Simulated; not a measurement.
# Se4Cu2Al2, PBE: a self-consistent calculation at fixed positions

Program: an electronic-structure code (development build), plane waves with its own PAW datasets. The cell is a crystal's, with a point defect. It was generated, and needn't be a real material. It carries a charge of +2 e.

## Input

Lengths are in Å, energies in eV and positions fractional. Keys for the starting density, mixing and convergence are left out.

```yaml
crystal:
  lattice:
    - [-0.169896, 5.585157, -0.145977]
    - [5.614997, -0.169896, -0.043584]
    - [2.764924, 2.849554, -5.431041]
  atoms:
    - { symbol: Se, position: [0.342379, 0.389873, 0.741755] }
    - { symbol: Cu, position: [0.602828, 0.119866, 0.244241], spin: 1, spin_axis: [0.41098, 0.42356, -0.80727] }
    - { symbol: Se, position: [0.860245, 0.875262, 0.757133] }
    - { symbol: Se, position: [0.125395, 0.586137, 0.263036] }
    - { symbol: Cu, position: [0.995599, 0.021223, 0.008163], spin: -1, spin_axis: [0.41098, 0.42356, -0.80727] }
    - { symbol: Se, position: [0.745632, 0.255572, 0.501305] }
    - { symbol: Al, position: [0.517382, 0.507588, 0.997192] }
    - { symbol: Al, position: [0.278872, 0.732122, 0.4959] }
kpoints:
  mp_grid: { grid: [4, 4, 4], shift: [0.0, 0.5, 0.5] }
magnetization:
  noncollinear: true
  spin_orbit: false
scf:
  occupations: { method: methfessel_paxton, width: 0.0158 }
hamiltonian:
  pseudopotentials: { kind: paw }
  xc: pbe
total_charge: 2
basis:
  ecutwfc: 420
```

## Result

- Free energy: -36216.7142 eV per cell, -4527.0893 eV per atom (its zero depends on the PAW datasets)
- Energy extrapolated to zero smearing: -36216.7142 eV per cell
- Valence electrons: 106
- k-points at the start of the run: 32
- Spin: spinor wavefunctions, with every site's spin moment under 0.01 μB

Electrons near each atom are the smooth valence density's integral over a sphere (radii in Å: Se 1.40, Cu 1.40, Al 1.40). The spheres may overlap, only waves up to 11 Å⁻¹ are summed, and the values aren't ionic charges.

| Atom | Electrons |
|---|---|
| Se 1 | 15.27 |
| Cu 2 | 18.53 |
| Se 3 | 15.08 |
| Se 4 | 15.23 |
| Cu 5 | 18.46 |
| Se 6 | 15.07 |
| Al 7 | 2.27 |
| Al 8 | 2.37 |

Long-wave Fourier components of the smooth valence density, as the integral over the cell of the density times exp(-iG·r), in electrons:

| h k l | d, Å | Re | Im |
|---|---|---|---|
| 0 0 1 | 5.330 | 2.86 | -4.11 |
| 1 0 1 | 5.050 | 17.0 | -4.67 |
| 0 1 1 | 5.000 | 12.8 | 7.05 |
| 0 1 0 | 4.926 | 14.6 | -17.8 |
| 1 0 0 | 4.833 | 11.9 | 12.3 |
| 1 -1 0 | 4.079 | -0.18 | 8.39 |
| 1 1 1 | 3.836 | 6.63 | 0.34 |
| 1 -1 1 | 3.281 | 24.6 | 50.1 |
| 1 -1 -1 | 3.199 | 30.5 | -44.6 |
| 1 1 2 | 3.189 | 33.8 | -51.4 |
| 1 0 2 | 3.071 | 17.2 | 12.4 |
| 1 1 0 | 3.043 | 18.9 | 45.1 |
| 0 1 2 | 3.026 | 9.26 | -10.7 |
| 0 1 -1 | 2.977 | 21.4 | 11.1 |

This state isn't known to be the ground state.
